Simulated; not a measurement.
# Nb4N4, PBE: a self-consistent calculation at fixed positions

Program: an electronic-structure code (development build), plane waves with its own PAW datasets. The cell is disordered. It was generated, and needn't be a real material.

## Input

Lengths are in Å, energies in eV and positions fractional. Keys for the starting density, mixing and convergence are left out.

```yaml
crystal:
  lattice:
    - [4.541457, 1.016788, -0.208843]
    - [0.526853, 4.947894, -1.386932]
    - [1.173944, 0.960497, 5.192344]
  atoms:
    - { symbol: Nb, position: [0.478975, 0.507773, 0.008693] }
    - { symbol: Nb, position: [0.119453, 0.333132, 0.627018] }
    - { symbol: Nb, position: [0.86104, 0.921101, 0.846099] }
    - { symbol: Nb, position: [0.501153, 0.74162, 0.52516] }
    - { symbol: "N", position: [0.654913, 0.2565, 0.593101] }
    - { symbol: "N", position: [0.745582, 0.05845, 0.289434] }
    - { symbol: "N", position: [0.936647, 0.634229, 0.176794] }
    - { symbol: "N", position: [0.112828, 0.273889, 0.191188] }
kpoints:
  mp_grid: { grid: [4, 4, 4], shift: [0.5, 0.5, 0.5] }
magnetization:
  spin_polarized: false
scf:
  occupations: { method: fermi_dirac }
  lower_state_search: "off"
hamiltonian:
  pseudopotentials: { kind: paw }
  xc: pbe
basis:
  ecutwfc: 420
```

## Result

- Free energy: -19737.0742 eV per cell, -2467.1343 eV per atom (its zero depends on the PAW datasets)
- Energy extrapolated to zero smearing: -19736.9588 eV per cell
- Valence electrons: 72
- k-points at the start of the run: 32
- Spin: not polarised

Electrons near each atom are the smooth valence density's integral over a sphere (radii in Å: Nb 1.40, N 1.02). The spheres may overlap, only waves up to 11 Å⁻¹ are summed, and the values aren't ionic charges.

| Atom | Electrons |
|---|---|
| Nb 1 | 11.14 |
| Nb 2 | 11.19 |
| Nb 3 | 11.23 |
| Nb 4 | 11.24 |
| N 5 | 4.72 |
| N 6 | 4.47 |
| N 7 | 4.60 |
| N 8 | 4.47 |

Long-wave Fourier components of the smooth valence density, as its integral over the cell times exp(-iG·r), in electrons:

| h k l | d, Å | Re | Im |
|---|---|---|---|
| 0 0 1 | 5.238 | -2.43 | 7.04 |
| 0 1 0 | 4.843 | -6.17 | -0.29 |
| 1 0 0 | 4.282 | -1.13 | 5.92 |
| 1 1 0 | 3.948 | 0.65 | 2.84 |
| 0 1 -1 | 3.839 | -3.13 | 0.15 |
| 1 0 1 | 3.795 | 2.85 | 3.58 |
| 1 1 1 | 3.328 | 6.02 | 12.9 |
| 0 1 1 | 3.328 | -2.38 | 4.93 |
| 1 1 -1 | 3.003 | 8.33 | 8.19 |
| 1 0 -1 | 2.981 | 2.95 | 1.53 |
| 1 -1 0 | 2.772 | 10.6 | 16.0 |
| 1 -1 1 | 2.733 | 6.81 | -2.90 |
| 0 0 2 | 2.619 | 3.35 | -8.38 |
| 1 0 2 | 2.522 | -22.7 | -3.47 |

This state isn't known to be the ground state.
